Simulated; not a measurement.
# Sn2Sr2, HSE06: a self-consistent calculation at fixed positions

Program: an electronic-structure code (development build), plane waves with its own PAW datasets. The cell matches entry 1541229 of the Crystallography Open Database, at 0.981 times its volume per atom.

## Input

Lengths are in Å, energies in eV and positions fractional. Keys for the starting density, mixing and convergence are left out.

```yaml
crystal:
  lattice:
    - [5.03135, 0.0, 0.0]
    - [2.515675, -5.981187, 0.0]
    - [0.0, 0.0, -4.465025]
  atoms:
    - { symbol: Sn, position: [0.423, 0.154, 0.75] }
    - { symbol: Sn, position: [0.577, 0.846, 0.25] }
    - { symbol: Sr, position: [0.137, 0.726, 0.75] }
    - { symbol: Sr, position: [0.863, 0.274, 0.25] }
kpoints:
  mp_grid: { grid: [2, 2, 3], shift: [0, 0, 0] }
magnetization:
  spin_polarized: false
scf:
  occupations: { method: fermi_dirac }
hamiltonian:
  pseudopotentials: { kind: paw }
  xc: hse06
basis:
  ecutwfc: 420
```

## Result

The hybrid ran on the mesh above. Its free energy and density were then corrected to a 4×3×4 mesh, by adding the change that a PBE run showed between the two meshes.

- Free energy: -19153.2364 eV per cell, -4788.3091 eV per atom (its zero depends on the PAW datasets)
- Valence electrons: 48
- k-points at the start of the run: 6
- Spin: not polarised

Electrons near each atom are the smooth valence density's integral over a sphere (radii in Å: Sn 1.40, Sr 1.40). The spheres may overlap, only waves up to 11 Å⁻¹ are summed, and the values aren't ionic charges.

| Atom | Electrons |
|---|---|
| Sn 1 | 12.33 |
| Sn 2 | 12.33 |
| Sr 3 | 8.01 |
| Sr 4 | 8.01 |

Long-wave Fourier components of the smooth valence density, as its integral over the cell times exp(-iG·r), in electrons:

| h k l | d, Å | Re | Im |
|---|---|---|---|
| 0 1 0 | 5.981 | 11.3 | 0.00 |
| 1 0 0 | 4.638 | -10.4 | 0.00 |
| 1 1 0 | 4.638 | -10.4 | 0.00 |
| 0 1 1 | 3.578 | 4.76 | 0.00 |
| 0 1 -1 | 3.578 | -4.76 | 0.00 |
| 1 0 1 | 3.217 | 15.6 | 0.00 |
| 1 0 -1 | 3.217 | -15.6 | 0.00 |
| 1 1 1 | 3.217 | -15.6 | 0.00 |
| 1 1 -1 | 3.217 | 15.6 | 0.00 |
| 1 2 0 | 3.125 | -10.1 | 0.00 |
| 1 -1 0 | 3.125 | -10.1 | 0.00 |
| 0 2 0 | 2.991 | -14.8 | 0.00 |
| 1 2 1 | 2.560 | -17.8 | 0.00 |
| 1 2 -1 | 2.560 | 17.8 | 0.00 |

This state isn't known to be the ground state.
